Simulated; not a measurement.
# KBa2MgO6, PBE: a self-consistent calculation at fixed positions

Program: an electronic-structure code (development build), plane waves with its own PAW datasets. The cell is a known structure type with other elements put in, at an estimated volume. It was generated, and needn't be a real material.

## Input

Lengths are in Å, energies in eV and positions fractional. Keys for the starting density, mixing and convergence are left out.

```yaml
crystal:
  lattice:
    - [0.0, 4.274377, 4.274377]
    - [4.274377, 0.0, 4.274377]
    - [4.274377, 4.274377, 0.0]
  atoms:
    - { symbol: K, position: [0.5, 0.5, 0.5] }
    - { symbol: Ba, position: [0.25, 0.25, 0.25] }
    - { symbol: Ba, position: [0.75, 0.75, 0.75] }
    - { symbol: Mg, position: [0.0, 0.0, 0.0] }
    - { symbol: O, position: [0.776, 0.224, 0.224] }
    - { symbol: O, position: [0.224, 0.776, 0.224] }
    - { symbol: O, position: [0.224, 0.776, 0.776] }
    - { symbol: O, position: [0.776, 0.224, 0.776] }
    - { symbol: O, position: [0.224, 0.224, 0.776] }
    - { symbol: O, position: [0.776, 0.776, 0.224] }
kpoints:
  mp_grid: { grid: [4, 4, 4], shift: [0.0, 0.0, 0.0] }
magnetization:
  spin_polarized: false
scf:
  occupations: { method: fermi_dirac, width: 0.0416 }
  lower_state_search: "off"
hamiltonian:
  pseudopotentials: { kind: paw }
  xc: pbe
basis:
  ecutwfc: 420
```

## Result

- Free energy: -18761.9397 eV per cell, -1876.1940 eV per atom (its zero depends on the PAW datasets)
- Energy extrapolated to zero smearing: -18761.8786 eV per cell
- Valence electrons: 75
- k-points at the start of the run: 8
- Spin: not polarised

Electrons near each atom are the smooth valence density's integral over a sphere (radii in Å: K 1.40, Ba 1.40, Mg 1.40, O 0.95). The spheres may overlap, only waves up to 11 Å⁻¹ are summed, and the values aren't ionic charges.

| Atom | Electrons |
|---|---|
| K 1 | 8.22 |
| Ba 2 | 7.32 |
| Ba 3 | 7.32 |
| Mg 4 | 10.94 |
| O 5 | 5.46 |
| O 6 | 5.46 |
| O 7 | 5.46 |
| O 8 | 5.46 |
| O 9 | 5.46 |
| O 10 | 5.46 |

Long-wave Fourier components of the smooth valence density, as its integral over the cell times exp(-iG·r), in electrons:

| h k l | d, Å | Re | Im |
|---|---|---|---|
| 0 0 1 | 4.936 | 6.78 | 0.00 |
| 0 1 0 | 4.936 | 6.78 | 0.00 |
| 1 0 0 | 4.936 | 6.78 | 0.00 |
| 1 1 1 | 4.936 | 6.78 | 0.00 |
| 0 1 1 | 4.274 | 14.7 | 0.00 |
| 1 0 1 | 4.274 | 14.7 | 0.00 |
| 1 1 0 | 4.274 | 14.7 | 0.00 |
| 0 1 -1 | 3.022 | 11.3 | 0.00 |
| 1 0 -1 | 3.022 | 11.3 | 0.00 |
| 1 1 2 | 3.022 | 11.3 | 0.00 |
| 1 2 1 | 3.022 | 11.3 | 0.00 |
| 1 -1 0 | 3.022 | 11.3 | 0.00 |
| 2 1 1 | 3.022 | 11.3 | 0.00 |
| 0 1 2 | 2.578 | 1.14 | 0.00 |

This state isn't known to be the ground state.
